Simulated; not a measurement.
# Tl6C2, r2SCAN: a self-consistent calculation at fixed positions

Program: an electronic-structure code (development build), plane waves with its own PAW datasets. The cell is a known structure type with other elements put in, at an estimated volume. It was generated, and needn't be a real material.

## Input

Lengths are in Å, energies in eV and positions fractional. Keys for the starting density, mixing and convergence are left out.

```yaml
crystal:
  lattice:
    - [6.159503, 0.0, 0.0]
    - [-3.079751, 5.334295, 0.0]
    - [-3.079751, 1.778098, 5.826257]
  atoms:
    - { symbol: Tl, position: [0.5833, 0.75, 0.75] }
    - { symbol: Tl, position: [0.25, 0.0833, 0.75] }
    - { symbol: Tl, position: [0.9167, 0.4167, 0.75] }
    - { symbol: Tl, position: [0.4167, 0.25, 0.25] }
    - { symbol: Tl, position: [0.75, 0.9167, 0.25] }
    - { symbol: Tl, position: [0.0833, 0.5833, 0.25] }
    - { symbol: C, position: [0.0, 0.0, 0.0] }
    - { symbol: C, position: [0.5, 0.5, 0.5] }
kpoints:
  mp_grid: { grid: [4, 4, 3], shift: [0.0, 0.0, 0.0] }
magnetization:
  spin_polarized: false
scf:
  occupations: { method: gaussian, width: 0.244 }
  lower_state_search: "off"
hamiltonian:
  pseudopotentials: { kind: paw }
  xc: r2scan
basis:
  ecutwfc: 500
```

## Result

- Free energy: -69246.5458 eV per cell, -8655.8182 eV per atom (its zero depends on the PAW datasets)
- Energy extrapolated to zero smearing: -69246.4943 eV per cell
- Valence electrons: 86
- k-points at the start of the run: 17
- Spin: not polarised

Electrons near each atom are the smooth valence density's integral over a sphere (radii in Å: Tl 1.40, C 1.06). The spheres may overlap, only waves up to 11 Å⁻¹ are summed, and the values aren't ionic charges.

| Atom | Electrons |
|---|---|
| Tl 1 | 11.27 |
| Tl 2 | 11.27 |
| Tl 3 | 11.27 |
| Tl 4 | 11.27 |
| Tl 5 | 11.27 |
| Tl 6 | 11.27 |
| C 7 | 3.39 |
| C 8 | 3.39 |

Long-wave Fourier components of the smooth valence density, as its integral over the cell times exp(-iG·r), in electrons:

| h k l | d, Å | Re | Im |
|---|---|---|---|
| 1 -1 0 | 4.553 | 6.39 | 0.00 |
| 0 1 1 | 4.553 | 6.37 | 0.00 |
| 1 0 -1 | 4.553 | 6.37 | 0.00 |
| 0 1 -1 | 3.380 | 5.50 | 0.00 |
| 1 0 1 | 3.380 | 5.50 | 0.00 |
| 1 -1 -2 | 3.380 | 5.49 | 0.00 |
| 1 -2 -1 | 3.080 | -16.5 | 0.00 |
| 2 -1 -1 | 3.080 | -16.5 | 0.00 |
| 1 1 0 | 3.080 | -16.5 | 0.00 |
| 0 0 2 | 2.913 | -35.7 | 0.00 |
| 1 1 1 | 2.723 | 32.2 | 0.00 |
| 1 1 -1 | 2.723 | -32.2 | 0.00 |
| 1 -2 0 | 2.723 | 32.2 | 0.00 |
| 1 -2 -2 | 2.723 | -32.2 | 0.00 |

This state isn't known to be the ground state.
